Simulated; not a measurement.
# F6BaPb, a composed functional: a self-consistent calculation at fixed positions

Program: an electronic-structure code (development build), plane waves with its own PAW datasets. The cell is strained, with displaced atoms. It was generated, and needn't be a real material.

## Input

Lengths are in Å, energies in eV and positions fractional. Keys for the starting density, mixing and convergence are left out.

```yaml
crystal:
  lattice:
    - [4.975899, 0.024676, -0.038262]
    - [-0.567251, 5.13522, -0.14302]
    - [-0.632702, -0.842681, 5.117183]
  atoms:
    - { symbol: F, position: [0.297788, 0.225794, 0.878882] }
    - { symbol: F, position: [0.85174, 0.297602, 0.257739] }
    - { symbol: F, position: [0.315109, 0.822036, 0.266791] }
    - { symbol: F, position: [0.724975, 0.698934, 0.080447] }
    - { symbol: F, position: [0.718607, 0.144367, 0.741773] }
    - { symbol: F, position: [0.134562, 0.757138, 0.666017] }
    - { symbol: Ba, position: [0.465011, 0.481799, 0.461679] }
    - { symbol: Pb, position: [0.006047, 0.994144, 0.970576] }
kpoints:
  mp_grid: { grid: [4, 4, 4], shift: [0.5, 0.5, 0.5] }
magnetization:
  spin_polarized: false
scf:
  occupations: { method: fermi_dirac, width: 0.0228 }
  lower_state_search: "off"
hamiltonian:
  pseudopotentials: { kind: paw }
  xc:
    exchange: { pbe: { weight: 1.0, kappa: 0.73, mu: 0.1142 } }
    correlation: lyp
basis:
  ecutwfc: 420
```

## Result

- Free energy: -22337.9893 eV per cell, -2792.2487 eV per atom (its zero depends on the PAW datasets)
- Energy extrapolated to zero smearing: -22337.9893 eV per cell
- Valence electrons: 66
- k-points at the start of the run: 32
- Spin: not polarised

Electrons near each atom are the smooth valence density's integral over a sphere (radii in Å: F 0.96, Ba 1.40, Pb 1.40). The spheres may overlap, only waves up to 11 Å⁻¹ are summed, and the values aren't ionic charges.

| Atom | Electrons |
|---|---|
| F 1 | 6.70 |
| F 2 | 6.64 |
| F 3 | 6.65 |
| F 4 | 6.61 |
| F 5 | 6.67 |
| F 6 | 6.69 |
| Ba 7 | 7.36 |
| Pb 8 | 12.20 |

Long-wave Fourier components of the smooth valence density, as the integral over the cell of the density times exp(-iG·r), in electrons:

| h k l | d, Å | Re | Im |
|---|---|---|---|
| 0 0 1 | 5.086 | 9.91 | 0.82 |
| 0 1 0 | 5.046 | 8.32 | 0.43 |
| 1 0 0 | 4.892 | 5.65 | -0.75 |
| 0 1 -1 | 3.981 | 6.40 | -9.13 |
| 1 0 -1 | 3.826 | 5.40 | 1.02 |
| 1 -1 0 | 3.766 | 3.38 | -3.48 |
| 1 1 0 | 3.304 | 16.5 | -1.47 |
| 1 0 1 | 3.287 | 11.7 | 6.43 |
| 0 1 1 | 3.284 | 15.9 | 5.31 |
| 1 1 -1 | 3.111 | 10.3 | -3.82 |
| 1 -1 1 | 3.065 | 19.2 | 1.97 |
| 1 -1 -1 | 2.990 | 11.4 | -5.31 |
| 0 0 2 | 2.543 | -6.26 | 0.82 |
| 0 2 0 | 2.523 | -13.3 | -1.06 |

This state isn't known to be the ground state.
